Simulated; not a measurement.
# HfGe6Fe6, r2SCAN: a self-consistent calculation at fixed positions

Program: an electronic-structure code (development build), plane waves with its own PAW datasets. The cell is disordered. It was generated, and needn't be a real material.

## Input

Lengths are in Å, energies in eV and positions fractional. Keys for the starting density, mixing and convergence are left out.

```yaml
crystal:
  lattice:
    - [5.484044, 0.502715, -1.245717]
    - [-0.914912, 6.168105, 1.21821]
    - [-1.219949, -0.660077, 6.030588]
  atoms:
    - { symbol: Hf, position: [0.098712, 0.800389, 0.453394] }
    - { symbol: Ge, position: [0.472152, 0.630018, 0.873812] }
    - { symbol: Ge, position: [0.624712, 0.696288, 0.527321] }
    - { symbol: Ge, position: [0.877837, 0.491578, 0.14589] }
    - { symbol: Ge, position: [0.348981, 0.845912, 0.142346] }
    - { symbol: Ge, position: [0.462677, 0.103459, 0.426714] }
    - { symbol: Ge, position: [0.035201, 0.631409, 0.851843] }
    - { symbol: Fe, position: [0.019137, 0.147222, 0.114666] }
    - { symbol: Fe, position: [0.545133, 0.192396, 0.06521] }
    - { symbol: Fe, position: [0.053785, 0.368887, 0.593387] }
    - { symbol: Fe, position: [0.69505, 0.342554, 0.743901] }
    - { symbol: Fe, position: [0.899752, 0.005385, 0.715097] }
    - { symbol: Fe, position: [0.355137, 0.457365, 0.218898] }
kpoints:
  mp_grid: { grid: [4, 3, 3], shift: [0.0, 0.0, 0.5] }
magnetization:
  spin_polarized: false
scf:
  occupations: { method: fermi_dirac, width: 0.0275 }
  lower_state_search: "off"
hamiltonian:
  pseudopotentials: { kind: paw }
  xc: r2scan
basis:
  ecutwfc: 500
```

## Result

- Free energy: -68452.5268 eV per cell, -5265.5790 eV per atom (its zero depends on the PAW datasets)
- Energy extrapolated to zero smearing: -68452.5025 eV per cell
- Valence electrons: 206
- k-points at the start of the run: 19
- Spin: not polarised

Electrons near each atom are the smooth valence density's integral over a sphere (radii in Å: Hf 1.40, Ge 1.40, Fe 1.40). The spheres may overlap, only waves up to 11 Å⁻¹ are summed, and the values aren't ionic charges.

| Atom | Electrons |
|---|---|
| Hf 1 | 24.03 |
| Ge 2 | 13.28 |
| Ge 3 | 13.45 |
| Ge 4 | 13.46 |
| Ge 5 | 13.46 |
| Ge 6 | 13.41 |
| Ge 7 | 13.69 |
| Fe 8 | 15.76 |
| Fe 9 | 15.65 |
| Fe 10 | 15.48 |
| Fe 11 | 15.95 |
| Fe 12 | 15.77 |
| Fe 13 | 15.99 |

Long-wave Fourier components of the smooth valence density, as its integral over the cell times exp(-iG·r), in electrons:

| h k l | d, Å | Re | Im |
|---|---|---|---|
| 0 1 0 | 6.304 | -13.0 | 1.67 |
| 0 0 1 | 5.609 | -2.57 | -3.60 |
| 1 0 0 | 5.127 | 11.1 | -5.29 |
| 1 0 -1 | 4.919 | 17.2 | -12.2 |
| 0 1 1 | 4.366 | -14.3 | -26.9 |
| 1 -1 -1 | 4.130 | 4.87 | 2.69 |
| 1 -1 0 | 4.088 | -16.9 | -10.9 |
| 0 1 -1 | 4.035 | -7.03 | -10.2 |
| 1 1 0 | 3.876 | 23.2 | 2.91 |
| 1 1 -1 | 3.667 | 11.7 | -17.9 |
| 1 0 1 | 3.189 | -40.7 | 17.3 |
| 0 2 0 | 3.152 | -10.2 | -6.03 |
| 1 0 -2 | 3.040 | -13.4 | 2.60 |
| 1 -1 -2 | 2.875 | -31.8 | -13.6 |

This state isn't known to be the ground state.
